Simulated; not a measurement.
# S4Na6Au2, a composed functional: a self-consistent calculation at fixed positions

Program: an electronic-structure code (development build), plane waves with its own PAW datasets. The cell is strained, with displaced atoms. It was generated, and needn't be a real material.

## Input

Lengths are in Å, energies in eV and positions fractional. Keys for the starting density, mixing and convergence are left out.

```yaml
crystal:
  lattice:
    - [3.754435, 2.17245, 5.494025]
    - [-3.749188, 2.176883, 5.488671]
    - [0.006463, -4.334812, 5.485598]
  atoms:
    - { symbol: S, position: [0.121928, 0.139484, 0.18895] }
    - { symbol: S, position: [0.391208, 0.332408, 0.38474] }
    - { symbol: S, position: [0.881983, 0.856689, 0.827001] }
    - { symbol: S, position: [0.624618, 0.637782, 0.631862] }
    - { symbol: Na, position: [0.913165, 0.562954, 0.274308] }
    - { symbol: Na, position: [0.255849, 0.967389, 0.547542] }
    - { symbol: Na, position: [0.514924, 0.24629, 0.951932] }
    - { symbol: Na, position: [0.041002, 0.456209, 0.753471] }
    - { symbol: Na, position: [0.754162, 0.036925, 0.472844] }
    - { symbol: Na, position: [0.491132, 0.752945, 0.010241] }
    - { symbol: Au, position: [0.987832, 0.988891, 0.997664] }
    - { symbol: Au, position: [0.455068, 0.534714, 0.509222] }
kpoints:
  mp_grid: { grid: [3, 3, 3], shift: [0.5, 0.0, 0.5] }
magnetization:
  spin_polarized: false
scf:
  occupations: { method: fermi_dirac }
  lower_state_search: "off"
hamiltonian:
  pseudopotentials: { kind: paw }
  xc: { exchange: r2scan, correlation: pbesol }
basis:
  ecutwfc: 500
```

## Result

- Free energy: -38943.6112 eV per cell, -3245.3009 eV per atom (its zero depends on the PAW datasets)
- Energy extrapolated to zero smearing: -38943.6112 eV per cell
- Valence electrons: 116
- k-points at the start of the run: 14
- Spin: not polarised

Electrons near each atom are the smooth valence density's integral over a sphere (radii in Å: S 1.32, Na 1.40, Au 1.40). The spheres may overlap, only waves up to 11 Å⁻¹ are summed, and the values aren't ionic charges.

| Atom | Electrons |
|---|---|
| S 1 | 5.30 |
| S 2 | 5.53 |
| S 3 | 5.50 |
| S 4 | 5.60 |
| Na 5 | 8.32 |
| Na 6 | 8.41 |
| Na 7 | 8.26 |
| Na 8 | 8.29 |
| Na 9 | 8.39 |
| Na 10 | 8.25 |
| Au 11 | 17.92 |
| Au 12 | 18.24 |

Long-wave Fourier components of the smooth valence density, as the integral over the cell of the density times exp(-iG·r), in electrons:

| h k l | d, Å | Re | Im |
|---|---|---|---|
| 0 0 1 | 6.050 | -3.98 | 4.32 |
| 0 1 0 | 6.049 | 1.87 | 4.98 |
| 1 0 0 | 6.049 | -0.98 | -0.71 |
| 1 1 1 | 5.489 | -3.42 | 2.64 |
| 1 1 0 | 5.111 | 18.4 | 1.79 |
| 1 0 1 | 5.105 | 22.3 | 3.46 |
| 0 1 1 | 5.096 | 18.9 | -2.23 |
| 0 1 -1 | 3.759 | 22.6 | -0.43 |
| 1 0 -1 | 3.755 | 17.5 | 6.09 |
| 1 -1 0 | 3.752 | 25.2 | 3.47 |
| 2 1 1 | 3.481 | 21.6 | 5.02 |
| 1 2 1 | 3.478 | 19.8 | 1.94 |
| 1 1 2 | 3.477 | 20.7 | 0.94 |
| 1 1 -1 | 3.194 | 0.55 | -0.18 |

This state isn't known to be the ground state.
